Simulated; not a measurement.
# Ni2Cr2O8, PBE +U: a self-consistent calculation at fixed positions

Program: an electronic-structure code (development build), plane waves with its own PAW datasets. The cell matches entry 1008105 of the Crystallography Open Database, at 1.046 times its volume per atom.

## Input

Lengths are in Å, energies in eV and positions fractional. Keys for the starting density, mixing and convergence are left out.

```yaml
crystal:
  lattice:
    - [2.78380527, 4.17266216, 0.0]
    - [2.78380527, -4.17266216, 0.0]
    - [0.0, 0.0, -6.22041388]
  atoms:
    - { symbol: Ni, position: [0.0, 0.0, 0.0] }
    - { symbol: Ni, position: [0.0, 0.0, 0.5] }
    - { symbol: Cr, position: [0.35, 0.65, 0.75] }
    - { symbol: Cr, position: [0.65, 0.35, 0.25] }
    - { symbol: O, position: [0.239, 0.761, 0.964] }
    - { symbol: O, position: [0.761, 0.239, 0.464] }
    - { symbol: O, position: [0.761, 0.239, 0.036] }
    - { symbol: O, position: [0.239, 0.761, 0.536] }
    - { symbol: O, position: [0.737, 0.799, 0.75] }
    - { symbol: O, position: [0.263, 0.201, 0.25] }
    - { symbol: O, position: [0.799, 0.737, 0.25] }
    - { symbol: O, position: [0.201, 0.263, 0.75] }
kpoints:
  mp_grid: { grid: [4, 4, 3], shift: [0.0, 0.0, 0.5] }
magnetization:
  spin_polarized: true
scf:
  occupations: { method: fermi_dirac, width: 0.1169 }
hamiltonian:
  pseudopotentials: { kind: paw }
  xc: pbe
  hubbard:
    projectors: all-electron-ortho-atomic
    sites:
      - { species: Cr, l: d, u_eff: 6.29 }
      - { species: Ni, l: d, u_eff: 6.12 }
basis:
  ecutwfc: 420
```

## Result

- Free energy: -22953.5587 eV per cell, -1912.7966 eV per atom (its zero depends on the PAW datasets)
- Energy extrapolated to zero smearing: -22953.5515 eV per cell
- Valence electrons: 112
- k-points at the start of the run: 26 (the crystal's symmetry wasn't imposed)
- Spin: collinear
- Total spin moment of the cell: about -4.0 μB

Electrons near each atom are the smooth valence density's integral over a sphere (radii in Å: Ni 1.38, Cr 1.40, O 0.95). The spheres may overlap, only waves up to 11 Å⁻¹ are summed, and the values aren't ionic charges. The spin moments are the program's own, from other spheres that don't overlap.

| Atom | Electrons | Spin moment, μB |
|---|---|---|
| Ni 1 | 17.72 | -1.63 |
| Ni 2 | 17.72 | -1.63 |
| Cr 3 | 16.00 | -0.72 |
| Cr 4 | 16.00 | -0.72 |
| O 5 | 5.70 | 0.17 |
| O 6 | 5.70 | 0.17 |
| O 7 | 5.70 | 0.17 |
| O 8 | 5.70 | 0.17 |
| O 9 | 5.67 | 0.12 |
| O 10 | 5.67 | 0.12 |
| O 11 | 5.67 | 0.12 |
| O 12 | 5.67 | 0.12 |

Long-wave Fourier components of the smooth valence density, as its integral over the cell times exp(-iG·r), in electrons:

| h k l | d, Å | Re | Im |
|---|---|---|---|
| 1 0 0 | 4.631 | 21.7 | 0.00 |
| 0 1 0 | 4.631 | 21.7 | 0.00 |
| 1 -1 0 | 4.173 | 22.2 | 0.00 |
| 0 1 1 | 3.715 | -20.6 | 0.00 |
| 0 1 -1 | 3.715 | 20.6 | 0.00 |
| 1 0 1 | 3.715 | 20.6 | 0.00 |
| 1 0 -1 | 3.715 | -20.6 | 0.00 |
| 1 -1 1 | 3.465 | -25.5 | 0.00 |
| 1 -1 -1 | 3.465 | 25.5 | 0.00 |
| 0 0 2 | 3.110 | 6.48 | 0.00 |
| 1 1 0 | 2.784 | 43.4 | 0.00 |
| 0 1 2 | 2.582 | 33.8 | 0.00 |
| 0 1 -2 | 2.582 | 33.8 | 0.00 |
| 1 0 2 | 2.582 | 33.8 | 0.00 |

This state isn't known to be the ground state.
